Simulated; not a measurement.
# N2Sm4Se3, r2SCAN: a self-consistent calculation at fixed positions

Program: an electronic-structure code (development build), plane waves with its own PAW datasets. The cell is a known structure type with other elements put in, then strained and with its atoms displaced. It was generated, and needn't be a real material.

## Input

Lengths are in Å, energies in eV and positions fractional. Keys for the starting density, mixing and convergence are left out.

```yaml
crystal:
  lattice:
    - [-0.076594, 4.135838, -0.031651]
    - [6.959206, -2.196828, 0.057316]
    - [0.081735, 2.127833, -8.122452]
  atoms:
    - { symbol: "N", position: [0.27569, 0.924425, 0.360616] }
    - { symbol: "N", position: [0.74391, 0.074275, 0.663269] }
    - { symbol: Sm, position: [0.29782, 0.733776, 0.133394] }
    - { symbol: Sm, position: [0.690787, 0.263738, 0.867798] }
    - { symbol: Se, position: [0.383369, 0.57961, 0.785525] }
    - { symbol: Se, position: [0.617695, 0.421013, 0.218604] }
    - { symbol: Se, position: [0.01769, 0.960351, 0.997904] }
    - { symbol: Sm, position: [0.135509, 0.888228, 0.673059] }
    - { symbol: Sm, position: [0.94157, 0.135219, 0.354573] }
kpoints:
  mp_grid: { grid: [5, 3, 3], shift: [0.0, 0.5, 0.5] }
magnetization:
  spin_polarized: false
scf:
  occupations: { method: fermi_dirac }
  lower_state_search: standard
hamiltonian:
  pseudopotentials: { kind: paw }
  xc: r2scan
basis:
  ecutwfc: 500
```

## Result

- Free energy: -50232.4236 eV per cell, -5581.3804 eV per atom (its zero depends on the PAW datasets)
- Energy extrapolated to zero smearing: -50232.0915 eV per cell
- Valence electrons: 122
- k-points at the start of the run: 23
- Spin: not polarised

Electrons near each atom are the smooth valence density's integral over a sphere (radii in Å: N 1.02, Sm 1.40, Se 1.40). The spheres may overlap, only waves up to 11 Å⁻¹ are summed, and the values aren't ionic charges.

| Atom | Electrons |
|---|---|
| N 1 | 4.71 |
| N 2 | 4.82 |
| Sm 3 | 13.71 |
| Sm 4 | 13.75 |
| Se 5 | 15.09 |
| Se 6 | 15.11 |
| Se 7 | 15.30 |
| Sm 8 | 13.68 |
| Sm 9 | 13.60 |

Long-wave Fourier components of the smooth valence density, as its integral over the cell times exp(-iG·r), in electrons:

| h k l | d, Å | Re | Im |
|---|---|---|---|
| 0 0 1 | 8.107 | 19.6 | 1.80 |
| 0 1 0 | 6.917 | 13.9 | 2.32 |
| 0 1 1 | 5.286 | -13.4 | 7.97 |
| 0 1 -1 | 5.238 | -1.54 | 2.54 |
| 0 0 2 | 4.053 | -24.6 | 2.98 |
| 1 -1 1 | 3.896 | -4.42 | -7.67 |
| 1 -1 0 | 3.874 | 0.22 | -5.41 |
| 1 0 1 | 3.825 | 0.30 | -1.48 |
| 1 0 0 | 3.796 | 2.71 | -5.64 |
| 0 1 2 | 3.511 | 46.6 | 2.15 |
| 0 1 -2 | 3.483 | -0.89 | 1.32 |
| 0 2 0 | 3.459 | 9.32 | 5.32 |
| 1 -1 2 | 3.235 | -5.27 | 1.30 |
| 1 0 2 | 3.199 | 8.98 | 2.80 |

This state isn't known to be the ground state.
